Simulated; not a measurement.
# Zr3GeO8, PBEsol: a self-consistent calculation at fixed positions

Program: an electronic-structure code (development build), plane waves with its own PAW datasets. The cell is strained, with displaced atoms. It was generated, and needn't be a real material.

## Input

Lengths are in Å, energies in eV and positions fractional. Keys for the starting density, mixing and convergence are left out.

```yaml
crystal:
  lattice:
    - [-0.007183, 4.995242, 0.00955]
    - [5.022981, -0.007183, -0.0009]
    - [2.508838, 2.484058, -5.241791]
  atoms:
    - { symbol: Zr, position: [0.50391, 0.49128, 0.998617] }
    - { symbol: Zr, position: [0.753877, 0.25217, 0.495423] }
    - { symbol: Zr, position: [0.258268, 0.745391, 0.494205] }
    - { symbol: Ge, position: [0.023516, 0.001759, 0.994397] }
    - { symbol: O, position: [0.547809, 0.535763, 0.329158] }
    - { symbol: O, position: [0.452601, 0.854383, 0.677766] }
    - { symbol: O, position: [0.130985, 0.140093, 0.315105] }
    - { symbol: O, position: [0.855265, 0.458421, 0.686567] }
    - { symbol: O, position: [0.308495, 0.301137, 0.808729] }
    - { symbol: O, position: [0.689753, 0.122551, 0.184742] }
    - { symbol: O, position: [0.879066, 0.871253, 0.813496] }
    - { symbol: O, position: [0.134084, 0.681545, 0.178838] }
kpoints:
  mp_grid: { grid: [4, 4, 4], shift: [0.0, 0.5, 0.0] }
magnetization:
  spin_polarized: false
scf:
  occupations: { method: fermi_dirac }
  lower_state_search: "off"
hamiltonian:
  pseudopotentials: { kind: paw }
  xc: pbesol
basis:
  ecutwfc: 420
```

## Result

- Free energy: -21142.2145 eV per cell, -1761.8512 eV per atom (its zero depends on the PAW datasets)
- Energy extrapolated to zero smearing: -21142.2145 eV per cell
- Valence electrons: 98
- k-points at the start of the run: 32
- Spin: not polarised

Electrons near each atom are the smooth valence density's integral over a sphere (radii in Å: Zr 1.40, Ge 1.40, O 0.95). The spheres may overlap, only waves up to 11 Å⁻¹ are summed, and the values aren't ionic charges.

| Atom | Electrons |
|---|---|
| Zr 1 | 10.12 |
| Zr 2 | 10.48 |
| Zr 3 | 10.43 |
| Ge 4 | 14.38 |
| O 5 | 5.83 |
| O 6 | 5.79 |
| O 7 | 5.80 |
| O 8 | 5.79 |
| O 9 | 5.80 |
| O 10 | 5.70 |
| O 11 | 5.70 |
| O 12 | 5.75 |

Long-wave Fourier components of the smooth valence density, as the integral over the cell of the density times exp(-iG·r), in electrons:

| h k l | d, Å | Re | Im |
|---|---|---|---|
| 0 0 1 | 5.246 | 2.09 | 0.26 |
| 0 1 1 | 4.531 | 3.43 | -0.25 |
| 0 1 0 | 4.530 | 2.63 | -0.71 |
| 1 0 0 | 4.517 | 2.96 | -1.43 |
| 1 0 1 | 4.503 | 4.22 | -1.41 |
| 1 -1 0 | 3.547 | 5.81 | -1.43 |
| 1 1 1 | 3.537 | 5.72 | -0.80 |
| 1 -1 -1 | 2.942 | 24.3 | -4.20 |
| 1 1 0 | 2.936 | 26.4 | -1.22 |
| 1 -1 1 | 2.934 | 26.3 | -0.34 |
| 1 1 2 | 2.929 | 27.1 | -0.60 |
| 0 1 2 | 2.871 | 8.05 | 0.75 |
| 1 0 -1 | 2.870 | 8.71 | -1.72 |
| 0 1 -1 | 2.870 | 9.04 | -0.62 |

This state isn't known to be the ground state.
